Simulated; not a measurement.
# O, PBE: a self-consistent calculation at fixed positions

Program: an electronic-structure code (development build), plane waves with its own PAW datasets. The system is an isolated atom, molecule or cluster in a periodic box.

## Input

Lengths are in Å, energies in eV and positions fractional. Keys for the starting density, mixing and convergence are left out.

```yaml
crystal:
  lattice:
    - [6.598571, 0.0, 0.0]
    - [0.0, 8.200287, 0.0]
    - [0.0, 0.0, 9.608017]
  atoms:
    - { symbol: O, position: [0.557607, 0.528629, 0.325636] }
kpoints:
  mp_grid: { grid: [1, 1, 1], shift: [0.0, 0.0, 0.0] }
magnetization:
  spin_polarized: false
scf:
  occupations: { method: fermi_dirac }
  lower_state_search: "off"
hamiltonian:
  pseudopotentials: { kind: paw }
  xc: pbe
basis:
  ecutwfc: 420
```

## Result

- Free energy: -560.3377 eV per cell, -560.3377 eV per atom (its zero depends on the PAW datasets)
- Energy extrapolated to zero smearing: -560.1467 eV per cell
- Valence electrons: 6
- k-points at the start of the run: 1
- Spin: not polarised

Electrons near each atom are the smooth valence density's integral over a sphere (radii in Å: O 0.95). The spheres may overlap, only waves up to 11 Å⁻¹ are summed, and the values aren't ionic charges.

| Atom | Electrons |
|---|---|
| O 1 | 5.00 |

Long-wave Fourier components of the smooth valence density, as its integral over the cell times exp(-iG·r), in electrons:

| h k l | d, Å | Re | Im |
|---|---|---|---|
| 0 0 1 | 9.608 | -2.64 | -5.13 |
| 0 1 0 | 8.200 | -5.60 | 1.02 |
| 1 0 0 | 6.599 | -5.18 | 1.96 |
| 0 1 1 | 6.237 | 3.34 | 4.35 |
| 0 1 -1 | 6.237 | 1.60 | -5.24 |
| 1 0 1 | 5.439 | 3.96 | 3.57 |
| 1 0 -1 | 5.439 | 0.60 | -5.30 |
| 1 1 0 | 5.141 | 4.51 | -2.71 |
| 1 -1 0 | 5.141 | 5.17 | -0.95 |
| 0 0 2 | 4.804 | -3.00 | 4.20 |
| 1 1 1 | 4.533 | -4.32 | -2.67 |
| 1 1 -1 | 4.533 | 0.34 | 5.06 |
| 1 -1 1 | 4.533 | -3.10 | -4.02 |
| 1 -1 -1 | 4.533 | -1.47 | 4.86 |

This state isn't known to be the ground state.
